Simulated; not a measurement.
# Au6Hf2B8, a composed functional: a self-consistent calculation at fixed positions

Program: an electronic-structure code (development build), plane waves with its own PAW datasets. The cell is a known structure type with other elements put in, at an estimated volume. It was generated, and needn't be a real material.

## Input

Lengths are in Å, energies in eV and positions fractional. Keys for the starting density, mixing and convergence are left out.

```yaml
crystal:
  lattice:
    - [7.810592, 0.0, 0.0]
    - [-3.905296, 6.764172, 0.0]
    - [0.0, 0.0, 3.608312]
  atoms:
    - { symbol: Au, position: [0.0734, 0.3285, 0.25] }
    - { symbol: Au, position: [0.7449, 0.0734, 0.75] }
    - { symbol: Au, position: [0.6715, 0.7449, 0.25] }
    - { symbol: Au, position: [0.9266, 0.6715, 0.75] }
    - { symbol: Au, position: [0.2551, 0.9266, 0.25] }
    - { symbol: Au, position: [0.3285, 0.2551, 0.75] }
    - { symbol: Hf, position: [0.3333, 0.6667, 0.75] }
    - { symbol: Hf, position: [0.6666, 0.3333, 0.25] }
    - { symbol: B, position: [0.0, 0.0, 0.0] }
    - { symbol: B, position: [0.0, 0.0, 0.5] }
    - { symbol: B, position: [0.395, 0.439, 0.25] }
    - { symbol: B, position: [0.956, 0.395, 0.75] }
    - { symbol: B, position: [0.561, 0.956, 0.25] }
    - { symbol: B, position: [0.605, 0.561, 0.75] }
    - { symbol: B, position: [0.044, 0.605, 0.25] }
    - { symbol: B, position: [0.439, 0.044, 0.75] }
kpoints:
  mp_grid: { grid: [3, 3, 5], shift: [0.0, 0.0, 0.0] }
magnetization:
  spin_polarized: false
scf:
  occupations: { method: fermi_dirac, width: 0.0141 }
  lower_state_search: "off"
hamiltonian:
  pseudopotentials: { kind: paw }
  xc: { exchange: slater, correlation: pbe }
basis:
  ecutwfc: 420
```

## Result

- Free energy: -108583.5907 eV per cell, -6786.4744 eV per atom (its zero depends on the PAW datasets)
- Energy extrapolated to zero smearing: -108583.5897 eV per cell
- Valence electrons: 190
- k-points at the start of the run: 15
- Spin: not polarised

Electrons near each atom are the smooth valence density's integral over a sphere (radii in Å: Au 1.40, Hf 1.40, B 1.15). The spheres may overlap, only waves up to 11 Å⁻¹ are summed, and the values aren't ionic charges.

| Atom | Electrons |
|---|---|
| Au 1 | 18.27 |
| Au 2 | 18.27 |
| Au 3 | 18.27 |
| Au 4 | 18.27 |
| Au 5 | 18.27 |
| Au 6 | 18.27 |
| Hf 7 | 24.05 |
| Hf 8 | 24.05 |
| B 9 | 2.84 |
| B 10 | 2.84 |
| B 11 | 2.90 |
| B 12 | 2.90 |
| B 13 | 2.90 |
| B 14 | 2.90 |
| B 15 | 2.90 |
| B 16 | 2.90 |

Long-wave Fourier components of the smooth valence density, as its integral over the cell times exp(-iG·r), in electrons:

| h k l | d, Å | Re | Im |
|---|---|---|---|
| 0 1 0 | 6.764 | -9.11 | 0.00 |
| 1 0 0 | 6.764 | -9.12 | -0.01 |
| 1 -1 0 | 6.764 | -9.12 | -0.01 |
| 1 1 0 | 3.905 | 4.43 | 0.01 |
| 1 -2 0 | 3.905 | 4.43 | 0.01 |
| 2 -1 0 | 3.905 | 4.43 | 0.03 |
| 0 2 0 | 3.382 | -34.1 | 0.00 |
| 2 0 0 | 3.382 | -34.1 | -0.01 |
| 2 -2 0 | 3.382 | -34.1 | -0.01 |
| 0 1 1 | 3.184 | -16.0 | 0.00 |
| 0 1 -1 | 3.184 | 16.0 | 0.00 |
| 1 0 1 | 3.184 | 16.0 | 0.01 |
| 1 0 -1 | 3.184 | -16.0 | -0.01 |
| 1 -1 1 | 3.184 | -16.0 | -0.01 |

This state isn't known to be the ground state.
